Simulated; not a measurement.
# S2Au3Cs, LDA: a self-consistent calculation at fixed positions

Program: an electronic-structure code (development build), plane waves with its own PAW datasets. The cell is strained, with displaced atoms. It was generated, and needn't be a real material.

## Input

Lengths are in Å, energies in eV and positions fractional. Keys for the starting density, mixing and convergence are left out.

```yaml
crystal:
  lattice:
    - [6.18199, -0.021069, -0.01156]
    - [-3.109242, 5.437486, -0.032497]
    - [-0.009484, -0.036261, 5.109616]
  atoms:
    - { symbol: S, position: [0.710703, 0.365845, 0.281674] }
    - { symbol: S, position: [0.335972, 0.679277, 0.661489] }
    - { symbol: Au, position: [0.468001, 0.056942, 0.947006] }
    - { symbol: Au, position: [0.008392, 0.498099, 0.021276] }
    - { symbol: Au, position: [0.554658, 0.614367, 0.001748] }
    - { symbol: Cs, position: [0.968558, 0.967789, 0.553718] }
kpoints:
  mp_grid: { grid: [4, 4, 4], shift: [0.0, 0.0, 0.5] }
magnetization:
  spin_polarized: false
scf:
  occupations: { method: fermi_dirac, width: 0.0725 }
  lower_state_search: "off"
hamiltonian:
  pseudopotentials: { kind: paw }
  xc: lda
basis:
  ecutwfc: 420
```

## Result

- Free energy: -45839.6952 eV per cell, -7639.9492 eV per atom (its zero depends on the PAW datasets)
- Energy extrapolated to zero smearing: -45839.6952 eV per cell
- Valence electrons: 78
- k-points at the start of the run: 32
- Spin: not polarised

Electrons near each atom are the smooth valence density's integral over a sphere (radii in Å: S 1.32, Au 1.40, Cs 1.40). The spheres may overlap, only waves up to 11 Å⁻¹ are summed, and the values aren't ionic charges.

| Atom | Electrons |
|---|---|
| S 1 | 5.56 |
| S 2 | 5.27 |
| Au 3 | 17.76 |
| Au 4 | 18.03 |
| Au 5 | 17.79 |
| Cs 6 | 6.68 |

Long-wave Fourier components of the smooth valence density, as the integral over the cell of the density times exp(-iG·r), in electrons:

| h k l | d, Å | Re | Im |
|---|---|---|---|
| 0 1 0 | 5.426 | -12.3 | 6.79 |
| 1 -1 0 | 5.387 | -13.9 | -1.61 |
| 1 0 0 | 5.356 | -12.5 | 3.09 |
| 0 0 1 | 5.109 | 37.8 | 4.30 |
| 0 1 -1 | 3.746 | -10.7 | -6.17 |
| 1 0 -1 | 3.716 | -21.1 | 6.82 |
| 1 -1 1 | 3.714 | -17.0 | -2.30 |
| 1 -1 -1 | 3.700 | -11.7 | -1.51 |
| 0 1 1 | 3.694 | -18.1 | 10.8 |
| 1 0 1 | 3.678 | -8.48 | -3.93 |
| 1 -2 0 | 3.132 | 7.66 | -21.3 |
| 1 1 0 | 3.113 | -10.1 | -8.48 |
| 2 -1 0 | 3.091 | -6.96 | 9.08 |
| 0 2 0 | 2.713 | 20.7 | -15.8 |

This state isn't known to be the ground state.
